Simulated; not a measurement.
# Si2Mo2PrC, PBE: a self-consistent calculation at fixed positions

Program: an electronic-structure code (development build), plane waves with its own PAW datasets. The cell is a slab in vacuum. It was generated, and needn't be a real material.

## Input

Lengths are in Å, energies in eV and positions fractional. Keys for the starting density, mixing and convergence are left out.

```yaml
crystal:
  lattice:
    - [5.872028, 0.0, 0.0]
    - [-3.040874, -6.365885, 0.0]
    - [0.0, 0.0, 12.324271]
  atoms:
    - { symbol: Si, position: [0.643967, 0.160427, 0.088153] }
    - { symbol: Si, position: [0.812898, 0.517136, 0.189295] }
    - { symbol: Mo, position: [0.226776, 0.837589, 0.136555] }
    - { symbol: Mo, position: [0.730423, 0.843816, 0.142634] }
    - { symbol: Pr, position: [0.236098, 0.346431, 0.140348] }
    - { symbol: C, position: [0.056355, 0.969909, 0.027136] }
kpoints:
  mp_grid: { grid: [4, 3, 1], shift: [0.0, 0.5, 0.0] }
magnetization:
  spin_polarized: false
scf:
  occupations: { method: fermi_dirac }
  lower_state_search: "off"
hamiltonian:
  pseudopotentials: { kind: paw }
  xc: pbe
basis:
  ecutwfc: 420
```

## Result

- Free energy: -18360.4081 eV per cell, -3060.0680 eV per atom (its zero depends on the PAW datasets)
- Energy extrapolated to zero smearing: -18360.0993 eV per cell
- Valence electrons: 53
- k-points at the start of the run: 7
- Spin: not polarised

Electrons near each atom are the smooth valence density's integral over a sphere (radii in Å: Si 1.40, Mo 1.40, Pr 1.40, C 1.06). The spheres may overlap, only waves up to 11 Å⁻¹ are summed, and the values aren't ionic charges.

| Atom | Electrons |
|---|---|
| Si 1 | 3.15 |
| Si 2 | 3.20 |
| Mo 3 | 12.48 |
| Mo 4 | 12.41 |
| Pr 5 | 10.32 |
| C 6 | 3.40 |

Long-wave Fourier components of the smooth valence density, as its integral over the cell times exp(-iG·r), in electrons:

| h k l | d, Å | Re | Im |
|---|---|---|---|
| 0 0 1 | 12.324 | 33.3 | -36.1 |
| 0 1 0 | 6.366 | 9.38 | 10.4 |
| 0 0 2 | 6.162 | -3.79 | -39.4 |
| 0 1 1 | 5.656 | 16.0 | 2.08 |
| 0 1 -1 | 5.656 | 0.18 | 10.2 |
| 1 -1 0 | 5.365 | 6.58 | 1.41 |
| 1 0 0 | 5.298 | 3.69 | -5.80 |
| 1 -1 1 | 4.919 | 6.53 | -3.19 |
| 1 -1 -1 | 4.919 | 2.54 | 4.61 |
| 1 0 1 | 4.868 | -0.70 | -5.91 |
| 1 0 -1 | 4.868 | 6.39 | -3.23 |
| 0 1 2 | 4.428 | 12.9 | -9.00 |
| 0 1 -2 | 4.428 | -4.96 | 4.54 |
| 0 0 3 | 4.108 | -24.1 | -16.3 |

This state isn't known to be the ground state.
